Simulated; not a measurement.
# I5Tl2AsPb2, a composed functional: a self-consistent calculation at fixed positions

Program: an electronic-structure code (development build), plane waves with its own PAW datasets. The cell is a crystal's, with a point defect. It was generated, and needn't be a real material.

## Input

Lengths are in Å, energies in eV and positions fractional. Keys for the starting density, mixing and convergence are left out.

```yaml
crystal:
  lattice:
    - [4.597162, -0.042526, 0.023442]
    - [2.367013, -6.947703, -0.061719]
    - [-0.060098, -0.117, -11.743725]
  atoms:
    - { symbol: I, position: [0.980059, 0.149125, 0.785087] }
    - { symbol: I, position: [0.06962, 0.869932, 0.231791] }
    - { symbol: Tl, position: [0.263624, 0.483851, 0.755664] }
    - { symbol: Tl, position: [0.831763, 0.487952, 0.261517] }
    - { symbol: I, position: [0.591854, 0.69806, 0.94635] }
    - { symbol: I, position: [0.352608, 0.296545, 0.437174] }
    - { symbol: I, position: [0.321699, 0.300988, 0.042211] }
    - { symbol: As, position: [0.75213, 0.731194, 0.507268] }
    - { symbol: Pb, position: [0.9968, 0.014724, 0.000607] }
    - { symbol: Pb, position: [0.985872, 0.987765, 0.521574] }
kpoints:
  mp_grid: { grid: [4, 3, 2], shift: [0.5, 0.5, 0.5] }
magnetization:
  spin_polarized: false
scf:
  occupations: { method: fermi_dirac }
  lower_state_search: "off"
hamiltonian:
  pseudopotentials: { kind: paw }
  xc: { exchange: r2scan, correlation: pbesol }
total_charge: 1
basis:
  ecutwfc: 500
```

## Result

- Free energy: -89384.3415 eV per cell, -8938.4342 eV per atom (its zero depends on the PAW datasets)
- Energy extrapolated to zero smearing: -89384.2395 eV per cell
- Valence electrons: 153
- k-points at the start of the run: 12
- Spin: not polarised

Electrons near each atom are the smooth valence density's integral over a sphere (radii in Å: I 1.40, Tl 1.40, As 1.40, Pb 1.40). The spheres may overlap, only waves up to 11 Å⁻¹ are summed, and the values aren't ionic charges.

| Atom | Electrons |
|---|---|
| I 1 | 15.14 |
| I 2 | 15.06 |
| Tl 3 | 11.12 |
| Tl 4 | 11.13 |
| I 5 | 15.08 |
| I 6 | 15.05 |
| I 7 | 15.09 |
| As 8 | 13.79 |
| Pb 9 | 11.93 |
| Pb 10 | 11.90 |

Long-wave Fourier components of the smooth valence density, as its integral over the cell times exp(-iG·r), in electrons:

| h k l | d, Å | Re | Im |
|---|---|---|---|
| 0 0 1 | 11.741 | 6.73 | -3.07 |
| 0 1 0 | 6.924 | 5.36 | -4.20 |
| 0 1 1 | 6.019 | 8.12 | -2.64 |
| 0 1 -1 | 5.911 | -7.89 | -5.02 |
| 0 0 2 | 5.871 | 21.2 | 12.9 |
| 0 1 2 | 4.524 | 14.7 | -2.71 |
| 0 1 -2 | 4.433 | 8.49 | 10.5 |
| 1 1 0 | 4.388 | 4.21 | 2.85 |
| 1 0 0 | 4.337 | 23.8 | -6.79 |
| 1 1 -1 | 4.115 | 4.08 | -19.4 |
| 1 1 1 | 4.105 | 17.2 | -8.63 |
| 1 0 -1 | 4.090 | -4.76 | -6.57 |
| 1 0 1 | 4.047 | -4.51 | -10.8 |
| 0 0 3 | 3.914 | -11.0 | -2.75 |

This state isn't known to be the ground state.
